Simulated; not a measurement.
# B6Ni7, r2SCAN: a self-consistent calculation at fixed positions

Program: an electronic-structure code (development build), plane waves with its own PAW datasets. The cell is a crystal's, with a point defect. It was generated, and needn't be a real material.

## Input

Lengths are in Å, energies in eV and positions fractional. Keys for the starting density, mixing and convergence are left out.

```yaml
crystal:
  lattice:
    - [3.279828, 2.477854, -0.009416]
    - [3.287844, -2.488414, -0.031278]
    - [1.887989, -0.037049, -7.79445]
  atoms:
    - { symbol: B, position: [0.13461, 0.334792, 0.551789] }
    - { symbol: B, position: [0.678175, 0.840179, 0.947711] }
    - { symbol: B, position: [0.842949, 0.688166, 0.434034] }
    - { symbol: B, position: [0.278849, 0.130893, 0.070316] }
    - { symbol: Ni, position: [0.756844, 0.626567, 0.713632] }
    - { symbol: Ni, position: [0.347122, 0.2276, 0.795403] }
    - { symbol: Ni, position: [0.213995, 0.350009, 0.300973] }
    - { symbol: B, position: [0.961257, 0.081612, 0.742359] }
    - { symbol: B, position: [0.095189, 0.90257, 0.263383] }
    - { symbol: Ni, position: [0.228763, 0.855836, 0.493543] }
    - { symbol: Ni, position: [0.249171, 0.708075, 0.968461] }
    - { symbol: Ni, position: [0.713394, 0.21323, 0.453431] }
    - { symbol: Ni, position: [0.812633, 0.279709, 0.022375] }
kpoints:
  mp_grid: { grid: [5, 5, 3], shift: [0.5, 0.5, 0.5] }
magnetization:
  spin_polarized: false
scf:
  occupations: { method: fermi_dirac }
  lower_state_search: "off"
hamiltonian:
  pseudopotentials: { kind: paw }
  xc: r2scan
basis:
  ecutwfc: 500
```

## Result

- Free energy: -41855.9185 eV per cell, -3219.6860 eV per atom (its zero depends on the PAW datasets)
- Energy extrapolated to zero smearing: -41855.8055 eV per cell
- Valence electrons: 144
- k-points at the start of the run: 38
- Spin: not polarised

Electrons near each atom are the smooth valence density's integral over a sphere (radii in Å: B 1.15, Ni 1.38). The spheres may overlap, only waves up to 11 Å⁻¹ are summed, and the values aren't ionic charges.

| Atom | Electrons |
|---|---|
| B 1 | 3.29 |
| B 2 | 2.96 |
| B 3 | 3.13 |
| B 4 | 3.11 |
| Ni 5 | 18.01 |
| Ni 6 | 18.16 |
| Ni 7 | 18.33 |
| B 8 | 2.87 |
| B 9 | 3.00 |
| Ni 10 | 18.36 |
| Ni 11 | 18.11 |
| Ni 12 | 18.06 |
| Ni 13 | 17.96 |

Long-wave Fourier components of the smooth valence density, as the integral over the cell of the density times exp(-iG·r), in electrons:

| h k l | d, Å | Re | Im |
|---|---|---|---|
| 0 0 1 | 7.782 | -4.60 | 11.7 |
| 0 1 0 | 3.919 | -7.56 | -19.0 |
| 1 0 0 | 3.915 | 4.29 | -14.1 |
| 0 0 2 | 3.891 | 19.4 | 21.8 |
| 0 1 1 | 3.742 | -24.2 | -2.56 |
| 1 0 1 | 3.715 | -9.58 | -12.9 |
| 1 0 -1 | 3.314 | 9.50 | 7.65 |
| 0 1 -1 | 3.300 | 3.86 | 0.87 |
| 1 1 1 | 3.236 | 11.9 | -14.2 |
| 1 1 0 | 3.187 | 11.2 | -3.54 |
| 0 1 2 | 3.005 | 29.3 | 12.4 |
| 1 0 2 | 2.979 | 25.6 | -0.33 |
| 1 1 2 | 2.822 | 49.2 | -6.70 |
| 1 1 -1 | 2.727 | -4.11 | 10.8 |

This state isn't known to be the ground state. Spin polarisation was switched off, and a magnetic state may lie much lower.
